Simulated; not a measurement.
# TiHg, r2SCAN with spin-orbit coupling: a self-consistent calculation at fixed positions

Program: an electronic-structure code (development build), plane waves with its own PAW datasets. The cell is a crystal's, with a point defect. It was generated, and needn't be a real material.

## Input

Lengths are in Å, energies in eV and positions fractional. Keys for the starting density, mixing and convergence are left out.

```yaml
crystal:
  lattice:
    - [3.446577, -0.131781, 0.0207]
    - [-0.131781, 3.340892, 0.024665]
    - [0.0207, 0.024665, 3.321488]
  atoms:
    - { symbol: Ti, position: [0.55611, 0.475311, 0.553275] }
    - { symbol: Hg, position: [0.032907, 0.063576, 0.959912] }
kpoints:
  mp_grid: { grid: [5, 5, 5], shift: [0.0, 0.5, 0.5] }
magnetization:
  noncollinear: true
  spin_orbit: true
scf:
  occupations: { method: cold, width: 0.0581 }
hamiltonian:
  pseudopotentials: { kind: paw_fr }
  xc: r2scan
basis:
  ecutwfc: 500
```

## Result

- Free energy: -16306.3107 eV per cell, -8153.1554 eV per atom (its zero depends on the PAW datasets)
- Energy extrapolated to zero smearing: -16306.3107 eV per cell
- Valence electrons: 32
- k-points at the start of the run: 63
- Spin: spinor wavefunctions, with every site's spin moment under 0.01 μB

Electrons near each atom are the smooth valence density's integral over a sphere (radii in Å: Ti 1.40, Hg 1.40). The spheres may overlap, only waves up to 11 Å⁻¹ are summed, and the values aren't ionic charges.

| Atom | Electrons |
|---|---|
| Ti 1 | 10.77 |
| Hg 2 | 18.87 |

Long-wave Fourier components of the smooth valence density, as its integral over the cell times exp(-iG·r), in electrons:

| h k l | d, Å | Re | Im |
|---|---|---|---|
| 1 0 0 | 3.438 | 6.04 | -0.07 |
| 0 1 0 | 3.333 | 4.76 | -6.53 |
| 0 0 1 | 3.321 | 5.74 | 5.99 |
| 1 -1 0 | 2.492 | 15.5 | -0.98 |
| 1 0 1 | 2.405 | 14.5 | -3.29 |
| 1 0 -1 | 2.373 | 14.6 | -4.44 |
| 0 1 1 | 2.371 | 15.4 | -2.47 |
| 0 1 -1 | 2.334 | 12.6 | -3.13 |
| 1 1 0 | 2.305 | 13.3 | -6.48 |
| 1 -1 -1 | 1.995 | 2.91 | 0.36 |
| 1 -1 1 | 1.991 | 3.65 | 6.89 |
| 1 1 1 | 1.911 | 2.74 | -0.17 |
| 1 1 -1 | 1.877 | 0.08 | -5.80 |
| 2 0 0 | 1.719 | 8.36 | -4.92 |

This state isn't known to be the ground state.
